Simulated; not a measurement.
# AuNdSn, a composed functional: a self-consistent calculation at fixed positions

Program: an electronic-structure code (development build), plane waves with its own PAW datasets. The cell is a known structure type with other elements put in, at an estimated volume. It was generated, and needn't be a real material.

## Input

Lengths are in Å, energies in eV and positions fractional. Keys for the starting density, mixing and convergence are left out.

```yaml
crystal:
  lattice:
    - [0.0, 3.40274511, 3.40274511]
    - [3.40274511, 0.0, 3.40274511]
    - [3.40274511, 3.40274511, 0.0]
  atoms:
    - { symbol: Au, position: [0.25, 0.25, 0.25] }
    - { symbol: Nd, position: [0.5, 0.5, 0.5] }
    - { symbol: Sn, position: [0.0, 0.0, 0.0] }
kpoints:
  mp_grid: { grid: [5, 5, 5], shift: [0.0, 0.0, 0.0] }
magnetization:
  spin_polarized: false
scf:
  occupations: { method: fermi_dirac, width: 0.0498 }
  lower_state_search: standard
hamiltonian:
  pseudopotentials: { kind: paw }
  xc: { exchange: r2scan, correlation: pbe }
basis:
  ecutwfc: 500
```

## Result

- Free energy: -26543.6077 eV per cell, -8847.8692 eV per atom (its zero depends on the PAW datasets)
- Energy extrapolated to zero smearing: -26543.5676 eV per cell
- Valence electrons: 47
- k-points at the start of the run: 63 (the crystal's symmetry wasn't imposed)
- Spin: not polarised

Electrons near each atom are the smooth valence density's integral over a sphere (radii in Å: Au 1.40, Nd 1.40, Sn 1.40). The spheres may overlap, only waves up to 11 Å⁻¹ are summed, and the values aren't ionic charges.

| Atom | Electrons |
|---|---|
| Au 1 | 18.01 |
| Nd 2 | 11.53 |
| Sn 3 | 12.28 |

Long-wave Fourier components of the smooth valence density, as the integral over the cell of the density times exp(-iG·r), in electrons:

| h k l | d, Å | Re | Im |
|---|---|---|---|
| 1 1 1 | 3.929 | 1.35 | 14.2 |
| 0 0 1 | 3.929 | 1.35 | -14.2 |
| 0 1 0 | 3.929 | 1.35 | -14.2 |
| 1 0 0 | 3.929 | 1.35 | -14.2 |
| 0 1 1 | 3.403 | 3.57 | 0.00 |
| 1 0 1 | 3.403 | 3.57 | 0.00 |
| 1 1 0 | 3.403 | 3.57 | 0.00 |
| 1 1 2 | 2.406 | 20.4 | 0.00 |
| 1 2 1 | 2.406 | 20.4 | 0.01 |
| 1 -1 0 | 2.406 | 20.4 | -0.01 |
| 2 1 1 | 2.406 | 20.4 | 0.00 |
| 0 1 -1 | 2.406 | 20.4 | 0.01 |
| 1 0 -1 | 2.406 | 20.4 | 0.00 |
| 0 2 1 | 2.052 | 1.98 | 7.24 |

This state isn't known to be the ground state. Spin polarisation was switched off, and a magnetic state may lie much lower.
